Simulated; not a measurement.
# ThTe, PBE: a self-consistent calculation at fixed positions

Program: an electronic-structure code (development build), plane waves with its own PAW datasets. The cell matches entry 1527468 of the Crystallography Open Database, at 0.980 times its volume per atom.

## Input

Lengths are in Å, energies in eV and positions fractional. Keys for the starting density, mixing and convergence are left out.

```yaml
crystal:
  lattice:
    - [3.797847, 0.0, 0.0]
    - [0.0, 3.797847, 0.0]
    - [0.0, 0.0, 3.797847]
  atoms:
    - { symbol: Th, position: [0.0, 0.0, 0.0] }
    - { symbol: Te, position: [0.5, 0.5, 0.5] }
kpoints:
  mp_grid: { grid: [5, 5, 5], shift: [0.0, 0.0, 0.0] }
magnetization:
  spin_polarized: false
scf:
  occupations: { method: fermi_dirac }
  lower_state_search: "off"
hamiltonian:
  pseudopotentials: { kind: paw }
  xc: pbe
basis:
  ecutwfc: 420
```

## Result

- Free energy: -20215.7685 eV per cell, -10107.8843 eV per atom (its zero depends on the PAW datasets)
- Energy extrapolated to zero smearing: -20215.7373 eV per cell
- Valence electrons: 28
- k-points at the start of the run: 10
- Spin: not polarised

Electrons near each atom are the smooth valence density's integral over a sphere (radii in Å: Th 1.40, Te 1.40). The spheres may overlap, only waves up to 11 Å⁻¹ are summed, and the values aren't ionic charges.

| Atom | Electrons |
|---|---|
| Th 1 | 8.60 |
| Te 2 | 14.28 |

Long-wave Fourier components of the smooth valence density, as its integral over the cell times exp(-iG·r), in electrons:

| h k l | d, Å | Re | Im |
|---|---|---|---|
| 0 0 1 | 3.798 | -5.52 | 0.00 |
| 0 1 0 | 3.798 | -5.52 | 0.00 |
| 1 0 0 | 3.798 | -5.52 | 0.00 |
| 0 1 1 | 2.686 | 11.4 | 0.00 |
| 0 1 -1 | 2.686 | 11.4 | 0.00 |
| 1 0 1 | 2.686 | 11.4 | 0.00 |
| 1 0 -1 | 2.686 | 11.4 | 0.00 |
| 1 1 0 | 2.686 | 11.4 | 0.00 |
| 1 -1 0 | 2.686 | 11.4 | 0.00 |
| 1 1 1 | 2.193 | -5.24 | 0.00 |
| 1 1 -1 | 2.193 | -5.24 | 0.00 |
| 1 -1 1 | 2.193 | -5.24 | 0.00 |
| 1 -1 -1 | 2.193 | -5.24 | 0.00 |
| 0 0 2 | 1.899 | 6.40 | 0.00 |

This state isn't known to be the ground state.
